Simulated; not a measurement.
# NaO2Rh, r2SCAN0: a self-consistent calculation at fixed positions

Program: an electronic-structure code (development build), plane waves with its own PAW datasets. The cell is strained, with displaced atoms. It was generated, and needn't be a real material.

## Input

Lengths are in Å, energies in eV and positions fractional. Keys for the starting density, mixing and convergence are left out.

```yaml
crystal:
  lattice:
    - [3.138922, 0.006866, 0.084182]
    - [-1.563515, 2.690325, -0.106968]
    - [0.136721, -1.92103, 5.207373]
  atoms:
    - { symbol: Na, position: [0.041789, 0.014109, 0.039065] }
    - { symbol: O, position: [0.219215, 0.402005, 0.667571] }
    - { symbol: O, position: [0.781728, 0.543279, 0.240616] }
    - { symbol: Rh, position: [0.483626, 0.956628, 0.526669] }
kpoints:
  mp_grid: { grid: [4, 5, 2], shift: [0, 0, 0] }
magnetization:
  spin_polarized: false
scf:
  occupations: { method: gaussian, width: 0.0863 }
hamiltonian:
  pseudopotentials: { kind: paw }
  xc: r2scan0
basis:
  ecutwfc: 500
```

## Result

The hybrid ran on the mesh above. Its free energy and density were then corrected to a 7×7×4 mesh, by adding the change that an r2SCAN run showed between the two meshes.

- Free energy: -9036.7867 eV per cell, -2259.1967 eV per atom (its zero depends on the PAW datasets)
- Valence electrons: 38
- k-points at the start of the run: 22
- Spin: not polarised

Electrons near each atom are the smooth valence density's integral over a sphere (radii in Å: Na 1.40, O 0.95, Rh 1.40). The spheres may overlap, only waves up to 11 Å⁻¹ are summed, and the values aren't ionic charges.

| Atom | Electrons |
|---|---|
| Na 1 | 8.86 |
| O 2 | 5.83 |
| O 3 | 5.67 |
| Rh 4 | 16.60 |

Long-wave Fourier components of the smooth valence density, as the integral over the cell of the density times exp(-iG·r), in electrons:

| h k l | d, Å | Re | Im |
|---|---|---|---|
| 0 0 1 | 5.154 | -8.63 | -0.40 |
| 1 0 0 | 2.686 | -1.80 | -2.63 |
| 0 1 -1 | 2.674 | -4.16 | -2.91 |
| 1 -1 0 | 2.630 | -1.15 | 0.14 |
| 1 -1 1 | 2.609 | 6.48 | -6.64 |
| 0 0 2 | 2.577 | 7.97 | -9.91 |
| 1 0 -1 | 2.545 | 7.35 | 4.66 |
| 0 1 0 | 2.504 | 7.82 | 0.66 |
| 0 1 -2 | 2.261 | 18.4 | 4.07 |
| 1 0 1 | 2.247 | 19.0 | -1.56 |
| 1 -1 -1 | 2.144 | 18.2 | -2.23 |
| 1 -1 2 | 2.110 | -0.78 | 0.65 |
| 1 0 -2 | 2.019 | 0.39 | -2.54 |
| 0 1 1 | 1.983 | 1.72 | -0.83 |

This state isn't known to be the ground state.
